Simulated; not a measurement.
# GdCd, PBE: a self-consistent calculation at fixed positions

Program: an electronic-structure code (development build), plane waves with its own PAW datasets. The cell is a known structure type with other elements put in, then strained and with its atoms displaced. It was generated, and needn't be a real material.

## Input

Lengths are in Å, energies in eV and positions fractional. Keys for the starting density, mixing and convergence are left out.

```yaml
crystal:
  lattice:
    - [3.589878, -0.019687, -0.159603]
    - [-0.019687, 3.439276, -0.016066]
    - [-0.159603, -0.016066, 3.850438]
  atoms:
    - { symbol: Gd, position: [0.037168, 0.055279, 0.018581] }
    - { symbol: Cd, position: [0.536767, 0.580229, 0.408934] }
kpoints:
  mp_grid: { grid: [5, 5, 5], shift: [0.0, 0.5, 0.5] }
magnetization:
  spin_polarized: false
scf:
  occupations: { method: fermi_dirac }
  lower_state_search: "off"
hamiltonian:
  pseudopotentials: { kind: paw }
  xc: pbe
basis:
  ecutwfc: 420
```

## Result

- Free energy: -17579.7536 eV per cell, -8789.8768 eV per atom (its zero depends on the PAW datasets)
- Energy extrapolated to zero smearing: -17579.3510 eV per cell
- Valence electrons: 38
- k-points at the start of the run: 63
- Spin: not polarised

Electrons near each atom are the smooth valence density's integral over a sphere (radii in Å: Gd 1.40, Cd 1.40). The spheres may overlap, only waves up to 11 Å⁻¹ are summed, and the values aren't ionic charges.

| Atom | Electrons |
|---|---|
| Gd 1 | 15.98 |
| Cd 2 | 18.98 |

Long-wave Fourier components of the smooth valence density, as its integral over the cell times exp(-iG·r), in electrons:

| h k l | d, Å | Re | Im |
|---|---|---|---|
| 0 0 1 | 3.839 | -0.52 | -9.91 |
| 1 0 0 | 3.580 | -2.88 | 0.63 |
| 0 1 0 | 3.439 | -1.84 | 3.11 |
| 1 0 -1 | 2.738 | 18.3 | -10.2 |
| 0 1 -1 | 2.574 | 14.5 | -12.6 |
| 0 1 1 | 2.550 | 19.9 | -3.23 |
| 1 0 1 | 2.513 | 19.4 | 0.86 |
| 1 -1 0 | 2.495 | 20.0 | 4.14 |
| 1 1 0 | 2.466 | 15.8 | -12.5 |
| 1 -1 -1 | 2.144 | -2.26 | 4.62 |
| 1 1 -1 | 2.140 | 4.05 | 6.25 |
| 1 -1 1 | 2.043 | 0.71 | -7.04 |
| 1 1 1 | 2.015 | -3.91 | -2.86 |
| 0 0 2 | 1.920 | 9.60 | 6.47 |

This state isn't known to be the ground state.
